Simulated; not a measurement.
# Li2O4H6, PBE: a self-consistent calculation at fixed positions

Program: an electronic-structure code (development build), plane waves with its own PAW datasets. The cell is strained, with displaced atoms. It was generated, and needn't be a real material.

## Input

Lengths are in Å, energies in eV and positions fractional. Keys for the starting density, mixing and convergence are left out.

```yaml
crystal:
  lattice:
    - [3.633379, 3.998181, -0.147987]
    - [3.899977, -4.236207, 0.022888]
    - [1.166462, 0.026471, -2.949914]
  atoms:
    - { symbol: Li, position: [0.333271, 0.627942, 0.514164] }
    - { symbol: Li, position: [0.651463, 0.348159, 0.489957] }
    - { symbol: O, position: [0.294005, 0.273633, 0.593584] }
    - { symbol: O, position: [0.720568, 0.70425, 0.396155] }
    - { symbol: O, position: [0.200503, 0.790709, 0.007075] }
    - { symbol: O, position: [0.788573, 0.203161, 0.991278] }
    - { symbol: H, position: [0.259627, 0.278196, 0.325845] }
    - { symbol: H, position: [0.728294, 0.722856, 0.684712] }
    - { symbol: H, position: [0.242405, 0.974372, 0.867643] }
    - { symbol: H, position: [0.008836, 0.755383, 0.122018] }
    - { symbol: H, position: [0.741513, 0.019773, 0.16061] }
    - { symbol: H, position: [0.986708, 0.247063, 0.843907] }
kpoints:
  mp_grid: { grid: [4, 3, 6], shift: [0.5, 0.5, 0.5] }
magnetization:
  spin_polarized: false
scf:
  occupations: { method: fermi_dirac }
  lower_state_search: "off"
hamiltonian:
  pseudopotentials: { kind: paw }
  xc: pbe
basis:
  ecutwfc: 420
```

## Result

- Free energy: -2779.7610 eV per cell, -231.6467 eV per atom (its zero depends on the PAW datasets)
- Energy extrapolated to zero smearing: -2779.7610 eV per cell
- Valence electrons: 36
- k-points at the start of the run: 36
- Spin: not polarised

Electrons near each atom are the smooth valence density's integral over a sphere (radii in Å: Li 1.40, O 0.95, H 0.66). The spheres may overlap, only waves up to 11 Å⁻¹ are summed, and the values aren't ionic charges.

| Atom | Electrons |
|---|---|
| Li 1 | 3.46 |
| Li 2 | 3.80 |
| O 3 | 5.93 |
| O 4 | 5.88 |
| O 5 | 6.01 |
| O 6 | 5.96 |
| H 7 | 1.22 |
| H 8 | 1.08 |
| H 9 | 0.93 |
| H 10 | 1.06 |
| H 11 | 0.89 |
| H 12 | 0.95 |

Long-wave Fourier components of the smooth valence density, as its integral over the cell times exp(-iG·r), in electrons:

| h k l | d, Å | Re | Im |
|---|---|---|---|
| 0 1 0 | 5.512 | -1.19 | -0.30 |
| 1 0 0 | 5.117 | -0.81 | 0.11 |
| 1 -1 0 | 4.108 | 1.29 | -1.31 |
| 1 1 0 | 3.472 | 4.19 | 0.78 |
| 1 0 1 | 2.970 | 11.7 | 0.11 |
| 0 1 1 | 2.945 | 12.2 | 0.97 |
| 0 0 1 | 2.928 | -1.47 | -0.11 |
| 1 1 1 | 2.840 | 11.6 | 0.42 |
| 0 2 0 | 2.756 | -16.7 | -1.39 |
| 1 -2 0 | 2.616 | -5.87 | 0.00 |
| 2 0 0 | 2.559 | -16.4 | -0.08 |
| 2 -1 0 | 2.485 | -5.32 | -0.01 |
| 1 -1 1 | 2.435 | -12.7 | 0.25 |
| 0 2 1 | 2.358 | -1.22 | 0.42 |

This state isn't known to be the ground state.
